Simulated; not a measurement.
# Os7Gd4, a composed functional: a self-consistent calculation at fixed positions

Program: an electronic-structure code (development build), plane waves with its own PAW datasets. The cell is a crystal's, with a point defect. It was generated, and needn't be a real material.

## Input

Lengths are in Å, energies in eV and positions fractional. Keys for the starting density, mixing and convergence are left out.

```yaml
crystal:
  lattice:
    - [5.345942, -0.085406, 0.033487]
    - [-2.746935, 4.538269, 0.009416]
    - [0.055642, 0.05019, 9.090228]
  atoms:
    - { symbol: Os, position: [0.040476, 0.934276, 0.026124] }
    - { symbol: Os, position: [0.025586, 0.034382, 0.499137] }
    - { symbol: Os, position: [0.843579, 0.680992, 0.250549] }
    - { symbol: Os, position: [0.312287, 0.169507, 0.252675] }
    - { symbol: Os, position: [0.14448, 0.290453, 0.77229] }
    - { symbol: Os, position: [0.811585, 0.143656, 0.252797] }
    - { symbol: Os, position: [0.638791, 0.797262, 0.75311] }
    - { symbol: Gd, position: [0.317655, 0.660352, 0.077126] }
    - { symbol: Gd, position: [0.661949, 0.332583, 0.558915] }
    - { symbol: Gd, position: [0.325032, 0.664724, 0.445337] }
    - { symbol: Gd, position: [0.701069, 0.356766, 0.943145] }
kpoints:
  mp_grid: { grid: [4, 4, 2], shift: [0.0, 0.5, 0.0] }
magnetization:
  spin_polarized: false
scf:
  occupations: { method: fermi_dirac }
  lower_state_search: "off"
hamiltonian:
  pseudopotentials: { kind: paw }
  xc: { exchange: rpw86, correlation: pbe }
basis:
  ecutwfc: 420
```

## Result

- Free energy: -117775.1921 eV per cell, -10706.8356 eV per atom (its zero depends on the PAW datasets)
- Energy extrapolated to zero smearing: -117774.1294 eV per cell
- Valence electrons: 184
- k-points at the start of the run: 16
- Spin: not polarised

Electrons near each atom are the smooth valence density's integral over a sphere (radii in Å: Os 1.40, Gd 1.40). The spheres may overlap, only waves up to 11 Å⁻¹ are summed, and the values aren't ionic charges.

| Atom | Electrons |
|---|---|
| Os 1 | 15.17 |
| Os 2 | 14.87 |
| Os 3 | 15.25 |
| Os 4 | 15.18 |
| Os 5 | 14.76 |
| Os 6 | 14.97 |
| Os 7 | 14.72 |
| Gd 8 | 16.14 |
| Gd 9 | 15.96 |
| Gd 10 | 16.01 |
| Gd 11 | 16.04 |

Long-wave Fourier components of the smooth valence density, as its integral over the cell times exp(-iG·r), in electrons:

| h k l | d, Å | Re | Im |
|---|---|---|---|
| 0 0 1 | 9.089 | 0.75 | -19.1 |
| 1 -1 0 | 4.660 | 15.1 | 3.44 |
| 0 0 2 | 4.545 | 1.97 | -1.91 |
| 1 0 0 | 4.529 | 7.13 | 4.83 |
| 0 1 0 | 4.494 | 2.35 | -6.23 |
| 1 -1 1 | 4.155 | -14.7 | -1.40 |
| 1 -1 -1 | 4.138 | 9.82 | -11.7 |
| 1 0 1 | 4.081 | -4.46 | -8.45 |
| 0 1 1 | 4.047 | 5.67 | -2.60 |
| 1 0 -1 | 4.027 | 12.3 | 7.49 |
| 0 1 -1 | 4.010 | -11.4 | 15.0 |
| 1 -1 2 | 3.262 | -20.4 | -14.9 |
| 1 -1 -2 | 3.245 | -13.8 | -15.4 |
| 1 0 2 | 3.235 | -1.40 | -9.57 |

This state isn't known to be the ground state.
